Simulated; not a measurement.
# Au4Pb2P4, LDA: a self-consistent calculation at fixed positions

Program: an electronic-structure code (development build), plane waves with its own PAW datasets. The cell matches entry 1510454 of the Crystallography Open Database, at 0.967 times its volume per atom.

## Input

Lengths are in Å, energies in eV and positions fractional. Keys for the starting density, mixing and convergence are left out.

```yaml
crystal:
  lattice:
    - [1.59995489, 5.6216435, 0.0]
    - [1.59995489, -5.6216435, 0.0]
    - [0.0, 0.0, -11.0919132]
  atoms:
    - { symbol: Au, position: [0.22403, 0.77597, 0.75] }
    - { symbol: Au, position: [0.77597, 0.22403, 0.25] }
    - { symbol: Au, position: [0.0, 0.0, 0.0] }
    - { symbol: Au, position: [0.0, 0.0, 0.5] }
    - { symbol: Pb, position: [0.47665, 0.52335, 0.75] }
    - { symbol: Pb, position: [0.52335, 0.47665, 0.25] }
    - { symbol: P, position: [0.20138, 0.79862, 0.95605] }
    - { symbol: P, position: [0.79862, 0.20138, 0.45605] }
    - { symbol: P, position: [0.79862, 0.20138, 0.04395] }
    - { symbol: P, position: [0.20138, 0.79862, 0.54395] }
kpoints:
  mp_grid: { grid: [6, 6, 2], shift: [0.5, 0.5, 0.5] }
magnetization:
  spin_polarized: false
scf:
  occupations: { method: fermi_dirac }
  lower_state_search: "off"
hamiltonian:
  pseudopotentials: { kind: paw }
  xc: lda
basis:
  ecutwfc: 420
```

## Result

- Free energy: -77570.0199 eV per cell, -7757.0020 eV per atom (its zero depends on the PAW datasets)
- Energy extrapolated to zero smearing: -77569.9716 eV per cell
- Valence electrons: 124
- k-points at the start of the run: 12
- Spin: not polarised

Electrons near each atom are the smooth valence density's integral over a sphere (radii in Å: Au 1.40, Pb 1.40, P 1.39). The spheres may overlap, only waves up to 11 Å⁻¹ are summed, and the values aren't ionic charges.

| Atom | Electrons |
|---|---|
| Au 1 | 18.06 |
| Au 2 | 18.06 |
| Au 3 | 18.02 |
| Au 4 | 18.02 |
| Pb 5 | 12.01 |
| Pb 6 | 12.01 |
| P 7 | 5.17 |
| P 8 | 5.17 |
| P 9 | 5.17 |
| P 10 | 5.17 |

Long-wave Fourier components of the smooth valence density, as its integral over the cell times exp(-iG·r), in electrons:

| h k l | d, Å | Re | Im |
|---|---|---|---|
| 1 -1 0 | 5.622 | 11.5 | 0.00 |
| 0 0 2 | 5.546 | -10.2 | 0.00 |
| 1 -1 1 | 5.014 | 5.94 | 0.00 |
| 1 -1 -1 | 5.014 | -5.94 | 0.00 |
| 1 -1 2 | 3.948 | 29.7 | 0.00 |
| 1 -1 -2 | 3.948 | 29.7 | 0.00 |
| 1 -1 3 | 3.089 | -0.22 | 0.00 |
| 1 -1 -3 | 3.089 | 0.22 | 0.00 |
| 0 1 0 | 3.078 | 14.9 | 0.00 |
| 1 0 0 | 3.078 | 14.9 | 0.00 |
| 0 1 1 | 2.966 | -26.7 | 0.00 |
| 0 1 -1 | 2.966 | 26.7 | 0.00 |
| 1 0 1 | 2.966 | 26.7 | 0.00 |
| 1 0 -1 | 2.966 | -26.7 | 0.00 |

This state isn't known to be the ground state.
